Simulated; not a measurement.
# C2H6, PBE: a self-consistent calculation at fixed positions

Program: an electronic-structure code (development build), plane waves with its own PAW datasets. The system is an isolated atom, molecule or cluster in a periodic box.

## Input

Lengths are in Å, energies in eV and positions fractional. Keys for the starting density, mixing and convergence are left out.

```yaml
crystal:
  lattice:
    - [10.44203, 0.0, 0.0]
    - [0.0, 10.855731, 0.0]
    - [0.0, 0.0, 11.122765]
  atoms:
    - { symbol: C, position: [0.494828087, 0.529810571, 0.446930385] }
    - { symbol: C, position: [0.528985414, 0.455510126, 0.559201083] }
    - { symbol: H, position: [0.553842259, 0.619113516, 0.450418417] }
    - { symbol: H, position: [0.517918395, 0.489879597, 0.371742202] }
    - { symbol: H, position: [0.395976763, 0.547780587, 0.445747756] }
    - { symbol: H, position: [0.604023237, 0.380886484, 0.534579436] }
    - { symbol: H, position: [0.445934267, 0.40720144, 0.584592352] }
    - { symbol: H, position: [0.567752594, 0.5158546, 0.628257798] }
kpoints:
  mp_grid: { grid: [1, 1, 1], shift: [0.0, 0.0, 0.0] }
magnetization:
  spin_polarized: false
scf:
  occupations: { method: methfessel_paxton, width: 0.0312 }
  lower_state_search: "off"
hamiltonian:
  pseudopotentials: { kind: paw }
  xc: pbe
basis:
  ecutwfc: 420
```

## Result

- Free energy: -598.2205 eV per cell, -74.7776 eV per atom (its zero depends on the PAW datasets)
- Energy extrapolated to zero smearing: -598.2205 eV per cell
- Valence electrons: 14
- k-points at the start of the run: 1
- Spin: not polarised

Electrons near each atom are the smooth valence density's integral over a sphere (radii in Å: C 1.06, H 0.66). The spheres may overlap, only waves up to 11 Å⁻¹ are summed, and the values aren't ionic charges.

| Atom | Electrons |
|---|---|
| C 1 | 4.75 |
| C 2 | 4.60 |
| H 3 | 0.81 |
| H 4 | 1.05 |
| H 5 | 0.93 |
| H 6 | 0.80 |
| H 7 | 0.93 |
| H 8 | 0.88 |

Long-wave Fourier components of the smooth valence density, as its integral over the cell times exp(-iG·r), in electrons:

| h k l | d, Å | Re | Im |
|---|---|---|---|
| 0 0 1 | 11.123 | -12.2 | 0.22 |
| 0 1 0 | 10.856 | -12.5 | -0.55 |
| 1 0 0 | 10.442 | -12.8 | 1.08 |
| 0 1 1 | 7.769 | 12.1 | 0.33 |
| 0 1 -1 | 7.769 | 9.67 | 0.61 |
| 1 0 1 | 7.613 | 10.6 | -1.05 |
| 1 0 -1 | 7.613 | 11.7 | -0.75 |
| 1 1 0 | 7.526 | 11.9 | -0.41 |
| 1 -1 0 | 7.526 | 11.1 | -1.32 |
| 1 1 1 | 6.233 | -10.9 | 0.45 |
| 1 1 -1 | 6.233 | -9.77 | 0.20 |
| 1 -1 1 | 6.233 | -8.00 | 1.11 |
| 1 -1 -1 | 6.233 | -11.2 | 1.05 |
| 0 0 2 | 5.561 | 7.76 | -0.26 |

This state isn't known to be the ground state.
